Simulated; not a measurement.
# LiZnOs, r2SCAN with spin-orbit coupling: a self-consistent calculation at fixed positions

Program: an electronic-structure code (development build), plane waves with its own PAW datasets. The cell is a known structure type with other elements put in, then strained and with its atoms displaced. It was generated, and needn't be a real material.

## Input

Lengths are in Å, energies in eV and positions fractional. Keys for the starting density, mixing and convergence are left out.

```yaml
crystal:
  lattice:
    - [0.084615, 2.747654, 2.798393]
    - [2.859535, -0.007228, 2.890235]
    - [2.855421, 2.835382, -0.003113]
  atoms:
    - { symbol: Li, position: [0.693218, 0.785093, 0.75283] }
    - { symbol: Zn, position: [0.302425, 0.201738, 0.238754] }
    - { symbol: Os, position: [0.957769, 0.03414, 0.049421], spin: 2, spin_axis: [0.02157, 0.70045, 0.71338] }
kpoints:
  mp_grid: { grid: [6, 6, 6], shift: [0.0, 0.5, 0.0] }
magnetization:
  noncollinear: true
  spin_orbit: true
scf:
  occupations: { method: fermi_dirac }
hamiltonian:
  pseudopotentials: { kind: paw_fr }
  xc: r2scan
basis:
  ecutwfc: 500
```

## Result

- Free energy: -14897.0313 eV per cell, -4965.6771 eV per atom (its zero depends on the PAW datasets)
- Energy extrapolated to zero smearing: -14896.9952 eV per cell
- Valence electrons: 31
- k-points at the start of the run: 216
- Spin: spinor wavefunctions
- Total spin moment of the cell: about (0.0, 0.9, 0.9) μB

Electrons near each atom are the smooth valence density's integral over a sphere (radii in Å: Li 1.40, Zn 1.40, Os 1.40). The spheres may overlap, only waves up to 11 Å⁻¹ are summed, and the values aren't ionic charges. The spin moments are the program's own, under a smooth weight round each atom that overlaps its neighbours', so an atom can show some of a neighbour's spin and they needn't add up to the total.

| Atom | Electrons | Spin moment (x, y, z), μB |
|---|---|---|
| Li 1 | 3.55 | 0.00, 0.06, 0.06 |
| Zn 2 | 12.20 | 0.00, 0.07, 0.07 |
| Os 3 | 15.08 | 0.02, 0.69, 0.70 |

Long-wave Fourier components of the smooth valence density, as its integral over the cell times exp(-iG·r), in electrons:

| h k l | d, Å | Re | Im |
|---|---|---|---|
| 0 1 0 | 3.292 | 12.8 | -8.66 |
| 0 0 1 | 3.288 | 10.1 | -9.92 |
| 1 1 1 | 3.282 | 9.42 | 4.30 |
| 1 0 0 | 3.153 | 5.69 | -3.84 |
| 1 1 0 | 2.844 | -1.35 | 0.42 |
| 0 1 1 | 2.813 | -1.95 | -6.89 |
| 1 0 1 | 2.793 | -1.04 | 1.10 |
| 1 2 1 | 2.033 | 12.3 | -0.38 |
| 0 1 -1 | 2.028 | 13.0 | 1.70 |
| 1 1 2 | 2.012 | 12.2 | -1.93 |
| 1 0 -1 | 1.969 | 11.3 | 0.76 |
| 2 1 1 | 1.959 | 12.2 | -1.05 |
| 1 -1 0 | 1.954 | 10.6 | -0.63 |
| 1 2 0 | 1.737 | 2.11 | 3.39 |

This state isn't known to be the ground state.
